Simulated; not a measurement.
# Ru2F6, LDA: a self-consistent calculation at fixed positions

Program: an electronic-structure code (development build), plane waves with its own PAW datasets. The cell is strained, with displaced atoms. It was generated, and needn't be a real material.

## Input

Lengths are in Å, energies in eV and positions fractional. Keys for the starting density, mixing and convergence are left out.

```yaml
crystal:
  lattice:
    - [0.034592, -2.735151, 4.04775]
    - [2.259746, -1.629906, -4.061365]
    - [3.08151, 1.578614, 4.072008]
  atoms:
    - { symbol: Ru, position: [0.99025, 0.973591, 0.988713], spin: 2, spin_axis: [0.57652, 0.29534, 0.76184] }
    - { symbol: Ru, position: [0.55725, 0.549825, 0.487426], spin: -2, spin_axis: [0.57652, 0.29534, 0.76184] }
    - { symbol: F, position: [0.399435, 0.866554, 0.742765] }
    - { symbol: F, position: [0.081893, 0.312713, 0.802815] }
    - { symbol: F, position: [0.772365, 0.61189, 0.731216] }
    - { symbol: F, position: [0.565735, 0.069333, 0.251918] }
    - { symbol: F, position: [0.872081, 0.723365, 0.248704] }
    - { symbol: F, position: [0.29054, 0.385512, 0.22155] }
kpoints:
  mp_grid: { grid: [5, 5, 4], shift: [0.0, 0.5, 0.0] }
magnetization:
  noncollinear: true
  spin_orbit: false
scf:
  occupations: { method: fermi_dirac }
hamiltonian:
  pseudopotentials: { kind: paw }
  xc: lda
basis:
  ecutwfc: 420
```

## Result

- Free energy: -16271.5347 eV per cell, -2033.9418 eV per atom (its zero depends on the PAW datasets)
- Energy extrapolated to zero smearing: -16271.4334 eV per cell
- Valence electrons: 74
- k-points at the start of the run: 51
- Spin: spinor wavefunctions
- Total spin moment of the cell: about (-0.4, -0.2, -0.5) μB

Electrons near each atom are the smooth valence density's integral over a sphere (radii in Å: Ru 1.40, F 0.96). The spheres may overlap, only waves up to 11 Å⁻¹ are summed, and the values aren't ionic charges. The spin moments are the program's own, under a smooth weight round each atom that overlaps its neighbours', so an atom can show some of a neighbour's spin and they needn't add up to the total.

| Atom | Electrons | Spin moment (x, y, z), μB |
|---|---|---|
| Ru 1 | 15.54 | -0.10, -0.05, -0.13 |
| Ru 2 | 16.88 | -0.18, -0.09, -0.24 |
| F 3 | 6.83 | -0.04, -0.02, -0.06 |
| F 4 | 6.64 | -0.01, -0.01, -0.02 |
| F 5 | 6.82 | -0.03, -0.02, -0.04 |
| F 6 | 6.66 | -0.02, -0.01, -0.02 |
| F 7 | 7.02 | -0.07, -0.04, -0.09 |
| F 8 | 6.70 | -0.02, -0.01, -0.03 |

Long-wave Fourier components of the smooth valence density, as its integral over the cell times exp(-iG·r), in electrons:

| h k l | d, Å | Re | Im |
|---|---|---|---|
| 0 0 1 | 4.503 | 2.18 | -0.37 |
| 0 1 0 | 4.085 | -2.53 | 7.64 |
| 1 -1 1 | 4.059 | -2.31 | -2.15 |
| 1 0 0 | 4.032 | -0.91 | 5.06 |
| 1 0 1 | 3.620 | 24.2 | -0.26 |
| 0 1 -1 | 3.609 | 23.2 | -3.47 |
| 1 -1 0 | 3.572 | 22.1 | -1.00 |
| 1 -1 2 | 2.657 | 13.8 | 0.45 |
| 0 1 1 | 2.657 | 12.5 | -4.84 |
| 1 0 -1 | 2.623 | 16.2 | -8.95 |
| 1 1 0 | 2.465 | -3.31 | -3.39 |
| 1 -2 1 | 2.462 | 5.32 | 2.34 |
| 2 -1 1 | 2.442 | 1.22 | -1.49 |
| 1 0 2 | 2.296 | 2.60 | 4.85 |

This state isn't known to be the ground state.
